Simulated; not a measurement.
# Au3Y3In3, r2SCAN: a self-consistent calculation at fixed positions

Program: an electronic-structure code (development build), plane waves with its own PAW datasets. The cell is strained, with displaced atoms. It was generated, and needn't be a real material.

## Input

Lengths are in Å, energies in eV and positions fractional. Keys for the starting density, mixing and convergence are left out.

```yaml
crystal:
  lattice:
    - [3.979531, 6.820171, -0.053524]
    - [-3.861142, 6.751819, -0.1146]
    - [0.031026, -0.04931, 3.923074]
  atoms:
    - { symbol: Au, position: [0.339575, 0.33041, 0.001792] }
    - { symbol: Au, position: [0.659736, 0.666757, 0.009568] }
    - { symbol: "Y", position: [0.578673, 0.421041, 0.501944] }
    - { symbol: "Y", position: [0.419772, 0.99004, 0.498979] }
    - { symbol: "Y", position: [0.989297, 0.589756, 0.499262] }
    - { symbol: Au, position: [0.001933, 0.000217, 0.505377] }
    - { symbol: In, position: [0.2474, 0.758414, 0.021299] }
    - { symbol: In, position: [0.76273, 0.003058, 7.6e-05] }
    - { symbol: In, position: [0.989535, 0.24399, 0.0069] }
kpoints:
  mp_grid: { grid: [3, 3, 5], shift: [0.0, 0.0, 0.5] }
magnetization:
  spin_polarized: false
scf:
  occupations: { method: cold, width: 0.0697 }
  lower_state_search: "off"
hamiltonian:
  pseudopotentials: { kind: paw }
  xc: r2scan
basis:
  ecutwfc: 500
```

## Result

- Free energy: -67912.4176 eV per cell, -7545.8242 eV per atom (its zero depends on the PAW datasets)
- Energy extrapolated to zero smearing: -67912.4177 eV per cell
- Valence electrons: 129
- k-points at the start of the run: 23
- Spin: not polarised

Electrons near each atom are the smooth valence density's integral over a sphere (radii in Å: Au 1.40, Y 1.40, In 1.40). The spheres may overlap, only waves up to 11 Å⁻¹ are summed, and the values aren't ionic charges.

| Atom | Electrons |
|---|---|
| Au 1 | 17.91 |
| Au 2 | 17.98 |
| Y 3 | 8.78 |
| Y 4 | 8.77 |
| Y 5 | 8.75 |
| Au 6 | 18.12 |
| In 7 | 11.58 |
| In 8 | 11.56 |
| In 9 | 11.57 |

Long-wave Fourier components of the smooth valence density, as its integral over the cell times exp(-iG·r), in electrons:

| h k l | d, Å | Re | Im |
|---|---|---|---|
| 1 0 0 | 6.840 | 4.32 | 1.01 |
| 1 1 0 | 6.784 | 8.07 | -1.36 |
| 0 1 0 | 6.736 | 6.07 | 0.70 |
| 2 1 0 | 3.948 | 26.1 | -4.77 |
| 0 0 1 | 3.922 | 21.6 | -2.18 |
| 1 -1 0 | 3.920 | 25.9 | 4.97 |
| 1 2 0 | 3.888 | 27.2 | 4.36 |
| 1 1 -1 | 3.433 | -10.0 | 0.30 |
| 0 1 -1 | 3.429 | -13.7 | -1.86 |
| 2 0 0 | 3.420 | 5.78 | 2.66 |
| 1 0 1 | 3.404 | -13.8 | 0.83 |
| 1 0 -1 | 3.400 | -12.6 | -0.15 |
| 2 2 0 | 3.392 | 2.06 | -0.90 |
| 0 2 0 | 3.368 | 2.73 | 0.02 |

This state isn't known to be the ground state.
